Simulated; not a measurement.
# F4P2N2, r2SCAN: a self-consistent calculation at fixed positions

Program: an electronic-structure code (development build), plane waves with its own PAW datasets. The cell is strained, with displaced atoms. It was generated, and needn't be a real material.

## Input

Lengths are in Å, energies in eV and positions fractional. Keys for the starting density, mixing and convergence are left out.

```yaml
crystal:
  lattice:
    - [4.339356, 2.64815, -0.002711]
    - [4.237263, -2.483245, -0.000853]
    - [0.001993, 0.001678, -4.773963]
  atoms:
    - { symbol: F, position: [0.423687, 0.827272, 0.951433] }
    - { symbol: F, position: [0.599809, 0.162134, 0.422667] }
    - { symbol: F, position: [0.185272, 0.56367, 0.940666] }
    - { symbol: F, position: [0.836616, 0.412727, 0.421407] }
    - { symbol: P, position: [0.139094, 0.854856, 0.995397] }
    - { symbol: P, position: [0.878882, 0.123337, 0.490506] }
    - { symbol: "N", position: [0.903212, 0.096264, 0.792848] }
    - { symbol: "N", position: [0.065651, 0.910267, 0.289756] }
kpoints:
  mp_grid: { grid: [4, 4, 4], shift: [0.0, 0.5, 0.0] }
magnetization:
  spin_polarized: false
scf:
  occupations: { method: fermi_dirac }
  lower_state_search: "off"
hamiltonian:
  pseudopotentials: { kind: paw }
  xc: r2scan
basis:
  ecutwfc: 500
```

## Result

- Free energy: -5525.8676 eV per cell, -690.7335 eV per atom (its zero depends on the PAW datasets)
- Energy extrapolated to zero smearing: -5525.8676 eV per cell
- Valence electrons: 48
- k-points at the start of the run: 32
- Spin: not polarised

Electrons near each atom are the smooth valence density's integral over a sphere (radii in Å: F 0.96, P 1.39, N 1.02). The spheres may overlap, only waves up to 11 Å⁻¹ are summed, and the values aren't ionic charges.

| Atom | Electrons |
|---|---|
| F 1 | 7.01 |
| F 2 | 7.06 |
| F 3 | 7.05 |
| F 4 | 7.06 |
| P 5 | 12.38 |
| P 6 | 13.19 |
| N 7 | 5.70 |
| N 8 | 5.95 |

Long-wave Fourier components of the smooth valence density, as its integral over the cell times exp(-iG·r), in electrons:

| h k l | d, Å | Re | Im |
|---|---|---|---|
| 0 0 1 | 4.774 | 0.80 | -1.90 |
| 1 0 0 | 4.479 | 6.63 | 1.00 |
| 0 1 0 | 4.327 | 6.07 | -0.56 |
| 1 1 0 | 4.286 | 14.4 | 0.74 |
| 1 0 1 | 3.268 | 1.56 | -16.5 |
| 1 0 -1 | 3.265 | -4.41 | -15.7 |
| 0 1 -1 | 3.206 | 1.06 | 15.4 |
| 0 1 1 | 3.206 | -2.78 | 14.7 |
| 1 1 1 | 3.191 | -0.25 | -0.52 |
| 1 1 -1 | 3.188 | -0.55 | 0.12 |
| 1 -1 0 | 2.564 | -14.0 | 2.40 |
| 2 1 0 | 2.539 | 10.4 | 0.95 |
| 1 2 0 | 2.455 | 10.2 | 0.01 |
| 0 0 2 | 2.387 | 9.06 | 16.8 |

This state isn't known to be the ground state.
